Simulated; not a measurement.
# Cu2H2, PBE: a self-consistent calculation at fixed positions

Program: an electronic-structure code (development build), plane waves with its own PAW datasets. The cell is strained, with displaced atoms. It was generated, and needn't be a real material.

## Input

Lengths are in Å, energies in eV and positions fractional. Keys for the starting density, mixing and convergence are left out.

```yaml
crystal:
  lattice:
    - [1.397726, 2.488569, 0.008877]
    - [-1.431631, 2.508144, -0.009468]
    - [0.029258, -0.000544, 4.61704]
  atoms:
    - { symbol: Cu, position: [0.317937, 0.337127, 0.005413] }
    - { symbol: Cu, position: [0.661229, 0.657512, 0.50449] }
    - { symbol: H, position: [0.329694, 0.343707, 0.389263] }
    - { symbol: H, position: [0.672921, 0.665176, 0.883963] }
kpoints:
  mp_grid: { grid: [7, 7, 4], shift: [0.0, 0.5, 0.0] }
magnetization:
  spin_polarized: false
scf:
  occupations: { method: fermi_dirac }
  lower_state_search: "off"
hamiltonian:
  pseudopotentials: { kind: paw }
  xc: pbe
basis:
  ecutwfc: 420
```

## Result

- Free energy: -13281.5195 eV per cell, -3320.3799 eV per atom (its zero depends on the PAW datasets)
- Energy extrapolated to zero smearing: -13281.5185 eV per cell
- Valence electrons: 40
- k-points at the start of the run: 99
- Spin: not polarised

Electrons near each atom are the smooth valence density's integral over a sphere (radii in Å: Cu 1.40, H 0.66). The spheres may overlap, only waves up to 11 Å⁻¹ are summed, and the values aren't ionic charges.

| Atom | Electrons |
|---|---|
| Cu 1 | 18.61 |
| Cu 2 | 18.63 |
| H 3 | 0.73 |
| H 4 | 0.73 |

Long-wave Fourier components of the smooth valence density, as the integral over the cell of the density times exp(-iG·r), in electrons:

| h k l | d, Å | Re | Im |
|---|---|---|---|
| 0 0 1 | 4.617 | -0.02 | -0.08 |
| 1 1 0 | 2.498 | -13.5 | -1.05 |
| 0 1 0 | 2.476 | -14.7 | -0.22 |
| 1 0 0 | 2.447 | -12.8 | -0.80 |
| 0 0 2 | 2.308 | 25.3 | -0.53 |
| 1 1 -1 | 2.197 | -2.99 | 20.4 |
| 1 1 1 | 2.197 | -0.56 | 20.6 |
| 0 1 -1 | 2.193 | 1.56 | -20.0 |
| 1 0 1 | 2.172 | 0.18 | -20.6 |
| 0 1 1 | 2.172 | -0.80 | -19.8 |
| 1 0 -1 | 2.153 | 2.61 | -20.5 |
| 0 1 -2 | 1.698 | -10.5 | -0.50 |
| 1 1 -2 | 1.696 | -9.73 | -1.07 |
| 1 1 2 | 1.695 | -9.66 | -0.49 |

This state isn't known to be the ground state.
